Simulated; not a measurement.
# Mn12As6, PBE: a self-consistent calculation at fixed positions

Program: an electronic-structure code (development build), plane waves with its own PAW datasets. The cell is a slab in vacuum. It was generated, and needn't be a real material.

## Input

Lengths are in Å, energies in eV and positions fractional. Keys for the starting density, mixing and convergence are left out.

```yaml
crystal:
  lattice:
    - [6.304722, 0.0, 0.0]
    - [-0.009313, 3.578815, 0.0]
    - [0.0, 0.0, 23.798282]
  atoms:
    - { symbol: Mn, position: [0.682548, 0.961638, 0.142851] }
    - { symbol: Mn, position: [0.209941, 0.031818, 0.367174] }
    - { symbol: Mn, position: [0.30517, 0.036512, 0.198989] }
    - { symbol: Mn, position: [0.750515, 0.951531, 0.423697] }
    - { symbol: Mn, position: [0.22461, 0.033877, 0.018287] }
    - { symbol: Mn, position: [0.743919, 0.0632, 0.267286] }
    - { symbol: As, position: [0.562005, 0.138431, 0.039758] }
    - { symbol: As, position: [0.10874, 0.200387, 0.281547] }
    - { symbol: As, position: [0.066803, 0.83701, 0.123426] }
    - { symbol: As, position: [0.554164, 0.868716, 0.344821] }
    - { symbol: Mn, position: [0.82997, 0.464443, 0.059226] }
    - { symbol: Mn, position: [0.358711, 0.612259, 0.284265] }
    - { symbol: Mn, position: [0.940355, 0.516158, 0.200691] }
    - { symbol: Mn, position: [0.445199, 0.511423, 0.427719] }
    - { symbol: Mn, position: [0.335495, 0.495874, 0.108871] }
    - { symbol: Mn, position: [0.834101, 0.512905, 0.338402] }
    - { symbol: As, position: [0.536578, 0.426834, 0.203553] }
    - { symbol: As, position: [0.089104, 0.491363, 0.431856] }
kpoints:
  mp_grid: { grid: [3, 5, 1], shift: [0.0, 0.5, 0.0] }
magnetization:
  spin_polarized: false
scf:
  occupations: { method: fermi_dirac }
  lower_state_search: "off"
hamiltonian:
  pseudopotentials: { kind: paw }
  xc: pbe
basis:
  ecutwfc: 420
```

## Result

- Free energy: -75906.9848 eV per cell, -4217.0547 eV per atom (its zero depends on the PAW datasets)
- Energy extrapolated to zero smearing: -75906.2402 eV per cell
- Valence electrons: 270
- k-points at the start of the run: 8
- Spin: not polarised

Electrons near each atom are the smooth valence density's integral over a sphere (radii in Å: Mn 1.40, As 1.40). The spheres may overlap, only waves up to 11 Å⁻¹ are summed, and the values aren't ionic charges.

| Atom | Electrons |
|---|---|
| Mn 1 | 14.59 |
| Mn 2 | 14.92 |
| Mn 3 | 15.21 |
| Mn 4 | 14.42 |
| Mn 5 | 14.20 |
| Mn 6 | 14.88 |
| As 7 | 14.46 |
| As 8 | 14.83 |
| As 9 | 14.58 |
| As 10 | 15.08 |
| Mn 11 | 14.50 |
| Mn 12 | 15.28 |
| Mn 13 | 14.58 |
| Mn 14 | 14.50 |
| Mn 15 | 14.69 |
| Mn 16 | 14.75 |
| As 17 | 14.97 |
| As 18 | 14.24 |

Long-wave Fourier components of the smooth valence density, as its integral over the cell times exp(-iG·r), in electrons:

| h k l | d, Å | Re | Im |
|---|---|---|---|
| 0 0 1 | 23.798 | 14.0 | -184 |
| 0 0 2 | 11.899 | -25.4 | 1.92 |
| 0 0 3 | 7.933 | 18.4 | -48.1 |
| 1 0 0 | 6.305 | -11.7 | -6.43 |
| 1 0 1 | 6.095 | -5.06 | 4.30 |
| 1 0 -1 | 6.095 | -1.31 | -10.1 |
| 0 0 4 | 5.950 | -14.5 | -1.78 |
| 1 0 2 | 5.571 | 0.51 | -2.18 |
| 1 0 -2 | 5.571 | -0.54 | -2.69 |
| 1 0 3 | 4.936 | -1.57 | -0.48 |
| 1 0 -3 | 4.936 | -5.16 | -2.42 |
| 0 0 5 | 4.760 | 20.7 | -25.5 |
| 1 0 4 | 4.327 | 1.81 | -5.04 |
| 1 0 -4 | 4.327 | -7.04 | -3.22 |

This state isn't known to be the ground state.
